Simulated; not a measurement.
# Si6C3, a composed functional: a self-consistent calculation at fixed positions

Program: an electronic-structure code (development build), plane waves with its own PAW datasets. The cell is a known structure type with other elements put in, at an estimated volume. It was generated, and needn't be a real material.

## Input

Lengths are in Å, energies in eV and positions fractional. Keys for the starting density, mixing and convergence are left out.

```yaml
crystal:
  lattice:
    - [2.11384, 3.661277, 0.0]
    - [-2.11384, 3.661277, 0.0]
    - [0.0, 0.0, 6.079503]
  atoms:
    - { symbol: Si, position: [0.16578, 0.16578, 0.0] }
    - { symbol: Si, position: [0.83422, 0.33156, 0.66667] }
    - { symbol: Si, position: [0.66844, 0.16578, 0.33333] }
    - { symbol: Si, position: [0.83422, 0.83422, 0.0] }
    - { symbol: Si, position: [0.16578, 0.66844, 0.66667] }
    - { symbol: Si, position: [0.33156, 0.83422, 0.33333] }
    - { symbol: C, position: [0.5, 0.5, 0.0] }
    - { symbol: C, position: [0.5, 0.0, 0.66667] }
    - { symbol: C, position: [0.0, 0.5, 0.33333] }
kpoints:
  mp_grid: { grid: [5, 5, 3], shift: [0.0, 0.0, 0.5] }
magnetization:
  spin_polarized: false
scf:
  occupations: { method: fermi_dirac, width: 0.0125 }
  lower_state_search: "off"
hamiltonian:
  pseudopotentials: { kind: paw }
  xc:
    exchange: { pbe: { weight: 1.0, kappa: 1.014, mu: 0.1478 } }
    correlation: pbe
basis:
  ecutwfc: 420
```

## Result

- Free energy: -4475.1006 eV per cell, -497.2334 eV per atom (its zero depends on the PAW datasets)
- Energy extrapolated to zero smearing: -4475.0987 eV per cell
- Valence electrons: 36
- k-points at the start of the run: 10
- Spin: not polarised

Electrons near each atom are the smooth valence density's integral over a sphere (radii in Å: Si 1.40, C 1.06). The spheres may overlap, only waves up to 11 Å⁻¹ are summed, and the values aren't ionic charges.

| Atom | Electrons |
|---|---|
| Si 1 | 3.87 |
| Si 2 | 3.87 |
| Si 3 | 3.87 |
| Si 4 | 3.87 |
| Si 5 | 3.87 |
| Si 6 | 3.87 |
| C 7 | 3.52 |
| C 8 | 3.52 |
| C 9 | 3.52 |

Long-wave Fourier components of the smooth valence density, as its integral over the cell times exp(-iG·r), in electrons:

| h k l | d, Å | Re | Im |
|---|---|---|---|
| 1 1 0 | 3.661 | -0.98 | 0.00 |
| 0 1 0 | 3.661 | -0.98 | 0.00 |
| 1 0 0 | 3.661 | -0.98 | 0.00 |
| 0 1 1 | 3.136 | -1.19 | 2.06 |
| 0 1 -1 | 3.136 | -1.19 | -2.06 |
| 1 0 1 | 3.136 | -1.19 | -2.06 |
| 1 0 -1 | 3.136 | -1.19 | 2.06 |
| 1 1 1 | 3.136 | 2.38 | 0.00 |
| 1 1 -1 | 3.136 | 2.38 | 0.00 |
| 0 1 2 | 2.339 | -1.30 | -2.25 |
| 0 1 -2 | 2.339 | -1.30 | 2.25 |
| 1 0 2 | 2.339 | -1.30 | 2.25 |
| 1 0 -2 | 2.339 | -1.30 | -2.25 |
| 1 1 2 | 2.339 | 2.60 | 0.00 |

This state isn't known to be the ground state.
